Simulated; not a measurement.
# Sn4Ni3, PBEsol: a self-consistent calculation at fixed positions

Program: an electronic-structure code (development build), plane waves with its own PAW datasets. The cell is strained, with displaced atoms. It was generated, and needn't be a real material.

## Input

Lengths are in Å, energies in eV and positions fractional. Keys for the starting density, mixing and convergence are left out.

```yaml
crystal:
  lattice:
    - [-0.054315, 4.156321, -0.031038]
    - [5.979666, -2.159867, -0.090369]
    - [1.40711, 0.020437, -5.00266]
  atoms:
    - { symbol: Sn, position: [0.428333, 0.849011, 0.327728] }
    - { symbol: Sn, position: [0.592175, 0.188902, 0.674314] }
    - { symbol: Ni, position: [0.043665, 0.001097, 0.990726] }
    - { symbol: Sn, position: [0.179887, 0.343008, 0.170853] }
    - { symbol: Sn, position: [0.848099, 0.657529, 0.835276] }
    - { symbol: Ni, position: [0.224673, 0.424139, 0.676184] }
    - { symbol: Ni, position: [0.780068, 0.560693, 0.356348] }
kpoints:
  mp_grid: { grid: [5, 3, 4], shift: [0.0, 0.0, 0.0] }
magnetization:
  spin_polarized: false
scf:
  occupations: { method: methfessel_paxton, width: 0.0134 }
  lower_state_search: "off"
hamiltonian:
  pseudopotentials: { kind: paw }
  xc: pbesol
basis:
  ecutwfc: 420
```

## Result

- Free energy: -41215.2241 eV per cell, -5887.8892 eV per atom (its zero depends on the PAW datasets)
- Energy extrapolated to zero smearing: -41215.2241 eV per cell
- Valence electrons: 110
- k-points at the start of the run: 31
- Spin: not polarised

Electrons near each atom are the smooth valence density's integral over a sphere (radii in Å: Sn 1.40, Ni 1.38). The spheres may overlap, only waves up to 11 Å⁻¹ are summed, and the values aren't ionic charges.

| Atom | Electrons |
|---|---|
| Sn 1 | 12.34 |
| Sn 2 | 12.53 |
| Ni 3 | 17.90 |
| Sn 4 | 12.41 |
| Sn 5 | 12.43 |
| Ni 6 | 18.00 |
| Ni 7 | 17.95 |

Long-wave Fourier components of the smooth valence density, as its integral over the cell times exp(-iG·r), in electrons:

| h k l | d, Å | Re | Im |
|---|---|---|---|
| 0 1 0 | 5.700 | -15.1 | -2.87 |
| 0 0 1 | 4.976 | -0.44 | 2.58 |
| 0 1 1 | 4.435 | 32.5 | -1.63 |
| 1 -1 0 | 3.942 | 14.2 | -6.19 |
| 1 0 0 | 3.866 | 12.6 | -3.96 |
| 0 1 -1 | 3.306 | 8.58 | 1.78 |
| 1 0 1 | 3.235 | 25.4 | -4.54 |
| 1 -1 -1 | 3.225 | 21.7 | -3.19 |
| 1 -1 1 | 2.970 | 17.6 | 0.40 |
| 1 0 -1 | 2.899 | 16.9 | -8.45 |
| 0 2 1 | 2.853 | 11.4 | -3.22 |
| 0 2 0 | 2.850 | 16.4 | 3.49 |
| 1 -2 0 | 2.847 | -18.4 | -0.15 |
| 1 1 0 | 2.763 | -17.1 | -2.83 |

This state isn't known to be the ground state.
